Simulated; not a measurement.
# O2Sb4Ba4Ag4, a composed functional: a self-consistent calculation at fixed positions

Program: an electronic-structure code (development build), plane waves with its own PAW datasets. The cell is a known structure type with other elements put in, at an estimated volume, with no exact symmetry. It was generated, and needn't be a real material.

## Input

Lengths are in Å, energies in eV and positions fractional. Keys for the starting density, mixing and convergence are left out.

```yaml
crystal:
  lattice:
    - [4.98207121, 0.11378417, 0.14479387]
    - [-2.392495, 4.01497225, -0.10364344]
    - [0.61606636, -0.15351275, 19.93236552]
  atoms:
    - { symbol: O, position: [0.371016, 0.684374, 0.746386] }
    - { symbol: O, position: [0.652765, 0.327977, 0.242699] }
    - { symbol: Sb, position: [0.310535, 0.674934, 0.385908] }
    - { symbol: Sb, position: [0.693951, 0.353254, 0.878664] }
    - { symbol: Sb, position: [0.315135, 0.62907, 0.109343] }
    - { symbol: Sb, position: [0.642072, 0.348124, 0.612191] }
    - { symbol: Ba, position: [0.993958, 0.939029, 0.240098] }
    - { symbol: Ba, position: [0.971456, 0.93344, 0.76064] }
    - { symbol: Ba, position: [0.956316, 0.000731, 0.003884] }
    - { symbol: Ba, position: [0.990662, 0.926043, 0.5145] }
    - { symbol: Ag, position: [0.360972, 0.692815, 0.641757] }
    - { symbol: Ag, position: [0.660637, 0.345287, 0.147896] }
    - { symbol: Ag, position: [0.375872, 0.734347, 0.846573] }
    - { symbol: Ag, position: [0.612479, 0.281393, 0.35488] }
kpoints:
  mp_grid: { grid: [4, 5, 1], shift: [0.0, 0.5, 0.5] }
magnetization:
  spin_polarized: false
scf:
  occupations: { method: methfessel_paxton, width: 0.0129 }
  lower_state_search: "off"
hamiltonian:
  pseudopotentials: { kind: paw }
  xc: { exchange: r2scan, correlation: pbe }
basis:
  ecutwfc: 500
```

## Result

- Free energy: -81407.4223 eV per cell, -5814.8159 eV per atom (its zero depends on the PAW datasets)
- Energy extrapolated to zero smearing: -81407.4223 eV per cell
- Valence electrons: 188
- k-points at the start of the run: 11
- Spin: not polarised

Electrons near each atom are the smooth valence density's integral over a sphere (radii in Å: O 0.95, Sb 1.40, Ba 1.40, Ag 1.40). The spheres may overlap, only waves up to 11 Å⁻¹ are summed, and the values aren't ionic charges.

| Atom | Electrons |
|---|---|
| O 1 | 5.67 |
| O 2 | 5.70 |
| Sb 3 | 13.10 |
| Sb 4 | 13.17 |
| Sb 5 | 13.16 |
| Sb 6 | 13.20 |
| Ba 7 | 7.38 |
| Ba 8 | 7.39 |
| Ba 9 | 7.34 |
| Ba 10 | 7.37 |
| Ag 11 | 18.15 |
| Ag 12 | 18.34 |
| Ag 13 | 18.25 |
| Ag 14 | 18.05 |

Long-wave Fourier components of the smooth valence density, as its integral over the cell times exp(-iG·r), in electrons:

| h k l | d, Å | Re | Im |
|---|---|---|---|
| 0 0 1 | 19.904 | -0.22 | 1.49 |
| 0 0 2 | 9.952 | -24.1 | -3.05 |
| 0 0 3 | 6.635 | -5.62 | -0.67 |
| 0 0 4 | 4.976 | -65.5 | -8.66 |
| 1 0 0 | 4.335 | -45.3 | 2.54 |
| 1 0 1 | 4.274 | 22.0 | 2.45 |
| 1 0 -1 | 4.198 | -12.1 | 8.11 |
| 1 -1 0 | 4.155 | -35.2 | -7.27 |
| 1 -1 1 | 4.116 | -24.7 | 3.61 |
| 0 1 0 | 4.068 | -28.7 | 8.56 |
| 1 0 2 | 4.039 | 14.4 | -2.79 |
| 1 -1 -1 | 4.019 | 26.8 | 4.85 |
| 0 1 -1 | 3.999 | 29.3 | -5.55 |
| 0 0 5 | 3.981 | 12.0 | -0.95 |

This state isn't known to be the ground state.
